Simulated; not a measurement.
# Bi2IO3Lu, PBEsol: a self-consistent calculation at fixed positions

Program: an electronic-structure code (development build), plane waves with its own PAW datasets. The cell is a crystal's, with a point defect. It was generated, and needn't be a real material.

## Input

Lengths are in Å, energies in eV and positions fractional. Keys for the starting density, mixing and convergence are left out.

```yaml
crystal:
  lattice:
    - [3.790467, -0.070424, -0.015931]
    - [-0.070424, 4.011595, 0.050933]
    - [-0.039276, 0.125567, 9.348725]
  atoms:
    - { symbol: Bi, position: [0.500395, 0.499074, 0.742247] }
    - { symbol: Bi, position: [0.504088, 0.499918, 0.260245] }
    - { symbol: I, position: [0.98615, 0.995804, 0.501216] }
    - { symbol: O, position: [0.502618, 0.000367, 0.861096] }
    - { symbol: O, position: [0.011699, 0.515987, 0.857437] }
    - { symbol: O, position: [0.006305, 0.503349, 0.146578] }
    - { symbol: Lu, position: [0.002457, 0.000805, 0.99836] }
kpoints:
  mp_grid: { grid: [5, 5, 2], shift: [0.0, 0.0, 0.5] }
magnetization:
  spin_polarized: false
scf:
  occupations: { method: fermi_dirac }
  lower_state_search: "off"
hamiltonian:
  pseudopotentials: { kind: paw }
  xc: pbesol
basis:
  ecutwfc: 420
```

## Result

- Free energy: -48213.6582 eV per cell, -6887.6655 eV per atom (its zero depends on the PAW datasets)
- Energy extrapolated to zero smearing: -48213.6386 eV per cell
- Valence electrons: 90
- k-points at the start of the run: 25
- Spin: not polarised

Electrons near each atom are the smooth valence density's integral over a sphere (radii in Å: Bi 1.40, I 1.40, O 0.95, Lu 1.40). The spheres may overlap, only waves up to 11 Å⁻¹ are summed, and the values aren't ionic charges.

| Atom | Electrons |
|---|---|
| Bi 1 | 12.77 |
| Bi 2 | 12.81 |
| I 3 | 15.10 |
| O 4 | 5.67 |
| O 5 | 5.69 |
| O 6 | 5.66 |
| Lu 7 | 22.82 |

Long-wave Fourier components of the smooth valence density, as its integral over the cell times exp(-iG·r), in electrons:

| h k l | d, Å | Re | Im |
|---|---|---|---|
| 0 0 1 | 9.346 | 17.1 | 4.70 |
| 0 0 2 | 4.673 | 8.73 | 5.93 |
| 0 1 0 | 4.009 | 7.04 | 0.79 |
| 1 0 0 | 3.789 | 16.9 | 0.54 |
| 0 1 1 | 3.719 | 5.16 | 4.15 |
| 0 1 -1 | 3.650 | 5.68 | -4.18 |
| 1 0 -1 | 3.521 | 10.9 | 1.75 |
| 1 0 1 | 3.502 | 11.4 | -4.92 |
| 0 0 3 | 3.115 | -2.52 | 3.45 |
| 0 1 2 | 3.082 | 44.8 | 4.53 |
| 0 1 -2 | 3.004 | 44.6 | -4.25 |
| 1 0 -2 | 2.954 | 40.9 | 4.78 |
| 1 0 2 | 2.932 | 40.8 | -3.80 |
| 1 -1 0 | 2.804 | 27.6 | 0.17 |

This state isn't known to be the ground state.
